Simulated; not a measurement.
# GeRbI3F, PBE: a self-consistent calculation at fixed positions

Program: an electronic-structure code (development build), plane waves with its own PAW datasets. The cell is a crystal's, with a point defect. It was generated, and needn't be a real material.

## Input

Lengths are in Å, energies in eV and positions fractional. Keys for the starting density, mixing and convergence are left out.

```yaml
crystal:
  lattice:
    - [5.933635, 0.133844, 0.084723]
    - [0.133844, 6.331243, 0.180171]
    - [0.084723, 0.180171, 5.771471]
  atoms:
    - { symbol: Ge, position: [0.017263, 0.975374, 0.985613] }
    - { symbol: Rb, position: [0.496039, 0.486046, 0.523087] }
    - { symbol: I, position: [0.503181, 0.02004, 0.012242] }
    - { symbol: I, position: [0.969428, 0.524006, 0.052149] }
    - { symbol: I, position: [0.010825, 0.985291, 0.511137] }
    - { symbol: F, position: [0.592249, 0.367268, 0.041828] }
kpoints:
  mp_grid: { grid: [3, 3, 3], shift: [0.0, 0.5, 0.5] }
magnetization:
  spin_polarized: false
scf:
  occupations: { method: fermi_dirac }
  lower_state_search: "off"
hamiltonian:
  pseudopotentials: { kind: paw }
  xc: pbe
total_charge: 1
basis:
  ecutwfc: 420
```

## Result

- Free energy: -30915.4710 eV per cell, -5152.5785 eV per atom (its zero depends on the PAW datasets)
- Energy extrapolated to zero smearing: -30915.4123 eV per cell
- Valence electrons: 80
- k-points at the start of the run: 14
- Spin: not polarised

Electrons near each atom are the smooth valence density's integral over a sphere (radii in Å: Ge 1.40, Rb 1.40, I 1.40, F 0.96). The spheres may overlap, only waves up to 11 Å⁻¹ are summed, and the values aren't ionic charges.

| Atom | Electrons |
|---|---|
| Ge 1 | 12.42 |
| Rb 2 | 7.41 |
| I 3 | 14.90 |
| I 4 | 14.90 |
| I 5 | 15.02 |
| F 6 | 6.56 |

Long-wave Fourier components of the smooth valence density, as its integral over the cell times exp(-iG·r), in electrons:

| h k l | d, Å | Re | Im |
|---|---|---|---|
| 0 1 0 | 6.318 | 15.4 | -1.89 |
| 1 0 0 | 5.928 | 14.0 | 4.19 |
| 0 0 1 | 5.762 | 25.1 | -4.33 |
| 1 1 0 | 4.417 | 10.4 | 4.47 |
| 0 1 1 | 4.388 | -0.27 | 2.13 |
| 1 -1 0 | 4.234 | 5.52 | -17.1 |
| 1 0 1 | 4.189 | 0.07 | 4.98 |
| 0 1 -1 | 4.138 | 1.38 | -8.30 |
| 1 0 -1 | 4.077 | -3.61 | 6.11 |
| 1 1 1 | 3.614 | -22.9 | 7.94 |
| 1 -1 -1 | 3.445 | -23.8 | -17.2 |
| 1 1 -1 | 3.407 | -22.0 | -3.10 |
| 1 -1 1 | 3.380 | -28.1 | -4.43 |
| 0 2 0 | 3.159 | 43.9 | 5.51 |

This state isn't known to be the ground state.
